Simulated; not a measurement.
# Fe8O20P4, a composed functional +U: a self-consistent calculation at fixed positions

Program: an electronic-structure code (development build), plane waves with its own PAW datasets. The cell is a slab in vacuum. It was generated, and needn't be a real material.

## Input

Lengths are in Å, energies in eV and positions fractional. Keys for the starting density, mixing and convergence are left out.

```yaml
crystal:
  lattice:
    - [11.103302, 0.0, 0.0]
    - [1.517695, 5.113443, 0.0]
    - [0.0, 0.0, 22.95819755]
  atoms:
    - { symbol: Fe, position: [0.307675, 0.301329, 0.46597046], spin: 4.0 }
    - { symbol: Fe, position: [0.702759, 0.088164, 0.61009881], spin: -4.0 }
    - { symbol: Fe, position: [0.799274, 0.834166, 0.46599955], spin: 4.0 }
    - { symbol: Fe, position: [0.207597, 0.579792, 0.61339302], spin: -4.0 }
    - { symbol: Fe, position: [0.803663, 0.306807, 0.46570789], spin: 4.0 }
    - { symbol: Fe, position: [0.2061, 0.082016, 0.61286384], spin: -4.0 }
    - { symbol: Fe, position: [0.098613, 0.443562, 0.3927623], spin: 4.0 }
    - { symbol: Fe, position: [0.505331, 0.218113, 0.53919688], spin: -4.0 }
    - { symbol: O, position: [0.456046, 0.762964, 0.38175567], spin: 0.0 }
    - { symbol: O, position: [0.855379, 0.527627, 0.52859695], spin: 0.0 }
    - { symbol: O, position: [0.449583, 0.006822, 0.4755939], spin: 0.0 }
    - { symbol: O, position: [0.852865, 0.746001, 0.62353888], spin: 0.0 }
    - { symbol: O, position: [0.747024, 0.128137, 0.40032991], spin: 0.0 }
    - { symbol: O, position: [0.152321, 0.868039, 0.5475224], spin: 0.0 }
    - { symbol: O, position: [0.156923, 0.649975, 0.45552955], spin: 0.0 }
    - { symbol: O, position: [0.560245, 0.403162, 0.60255015], spin: 0.0 }
    - { symbol: O, position: [0.650009, 0.645473, 0.44907038], spin: 0.0 }
    - { symbol: O, position: [0.056674, 0.406105, 0.59714529], spin: 0.0 }
    - { symbol: O, position: [0.443714, 0.514636, 0.4800358], spin: 0.0 }
    - { symbol: O, position: [0.850202, 0.267103, 0.62394017], spin: 0.0 }
    - { symbol: O, position: [0.95005, 0.986031, 0.48235352], spin: 0.0 }
    - { symbol: O, position: [0.35707, 0.756481, 0.62976188], spin: 0.0 }
    - { symbol: O, position: [0.165112, 0.117885, 0.45401102], spin: 0.0 }
    - { symbol: O, position: [0.56484, 0.881524, 0.59874706], spin: 0.0 }
    - { symbol: O, position: [0.301146, 0.355092, 0.37023812], spin: 0.0 }
    - { symbol: O, position: [0.697903, 0.110273, 0.51687368], spin: 0.0 }
    - { symbol: O, position: [0.902847, 0.526889, 0.41241725], spin: 0.0 }
    - { symbol: O, position: [0.311388, 0.285551, 0.55950281], spin: 0.0 }
    - { symbol: P, position: [0.098301, 0.918125, 0.48419349], spin: 0.0 }
    - { symbol: P, position: [0.505336, 0.675725, 0.62852418], spin: 0.0 }
    - { symbol: P, position: [0.504177, 0.72219, 0.44519015], spin: 0.0 }
    - { symbol: P, position: [0.908632, 0.483429, 0.59431057], spin: 0.0 }
kpoints:
  mp_grid: { grid: [2, 4, 1], shift: [0.0, 0.5, 0.0] }
magnetization:
  spin_polarized: true
scf:
  occupations: { method: fermi_dirac, width: 0.0127 }
hamiltonian:
  pseudopotentials: { kind: paw }
  xc: { exchange: rpw86, correlation: pbe }
  hubbard: { projectors: atomic, sites: [{ species: Fe, l: d, u_eff: 3.14 }] }
efield:
  axis: 3
  dipole_correction: true
basis:
  ecutwfc: 420
```

## Result

- Free energy: -50562.3516 eV per cell, -1580.0735 eV per atom (its zero depends on the PAW datasets)
- Energy extrapolated to zero smearing: -50562.3515 eV per cell
- Valence electrons: 268
- k-points at the start of the run: 4
- Spin: collinear

Electrons near each atom are the smooth valence density's integral over a sphere (radii in Å: Fe 1.40, O 0.95, P 1.39). The spheres may overlap, only waves up to 11 Å⁻¹ are summed, and the values aren't ionic charges. The spin moments are the program's own, from other spheres that don't overlap.

| Atom | Electrons | Spin moment, μB |
|---|---|---|
| Fe 1 | 15.36 | 3.69 |
| Fe 2 | 15.28 | -3.35 |
| Fe 3 | 15.41 | 3.49 |
| Fe 4 | 15.15 | -3.26 |
| Fe 5 | 15.58 | 3.06 |
| Fe 6 | 15.24 | -3.25 |
| Fe 7 | 15.03 | 3.32 |
| Fe 8 | 15.63 | -3.31 |
| O 9 | 5.72 | 0.14 |
| O 10 | 5.84 | 0.03 |
| O 11 | 5.89 | 0.08 |
| O 12 | 5.89 | -0.04 |
| O 13 | 5.38 | -0.25 |
| O 14 | 5.89 | -0.07 |
| O 15 | 5.93 | 0.08 |
| O 16 | 5.97 | 0.02 |
| O 17 | 5.86 | 0.08 |
| O 18 | 5.86 | -0.05 |
| O 19 | 5.80 | 0.03 |
| O 20 | 5.76 | -0.04 |
| O 21 | 5.88 | 0.07 |
| O 22 | 5.84 | 0.03 |
| O 23 | 5.81 | 0.08 |
| O 24 | 5.81 | 0.05 |
| O 25 | 5.28 | 1.00 |
| O 26 | 5.64 | -0.03 |
| O 27 | 5.50 | -0.01 |
| O 28 | 5.62 | -0.17 |
| P 29 | 8.91 | 0.01 |
| P 30 | 7.81 | 0.06 |
| P 31 | 8.60 | 0.00 |
| P 32 | 8.82 | 0.00 |

Long-wave Fourier components of the smooth valence density, as its integral over the cell times exp(-iG·r), in electrons:

| h k l | d, Å | Re | Im |
|---|---|---|---|
| 0 0 1 | 22.958 | -231 | 24.9 |
| 0 0 2 | 11.479 | 138 | -31.7 |
| 1 0 0 | 10.644 | -1.20 | -5.98 |
| 1 0 1 | 9.657 | 3.05 | -5.21 |
| 1 0 -1 | 9.657 | 0.59 | 8.75 |
| 1 0 2 | 7.805 | -7.55 | 20.7 |
| 1 0 -2 | 7.805 | -0.08 | -4.22 |
| 0 0 3 | 7.653 | -34.8 | 13.8 |
| 1 0 3 | 6.214 | 14.5 | -33.4 |
| 1 0 -3 | 6.214 | -0.33 | -2.41 |
| 0 0 4 | 5.739 | -36.1 | 20.6 |
| 2 0 0 | 5.322 | -41.2 | 1.10 |
| 1 1 0 | 5.226 | -20.2 | 27.3 |
| 2 0 1 | 5.185 | 42.8 | -13.1 |

This state isn't known to be the ground state.
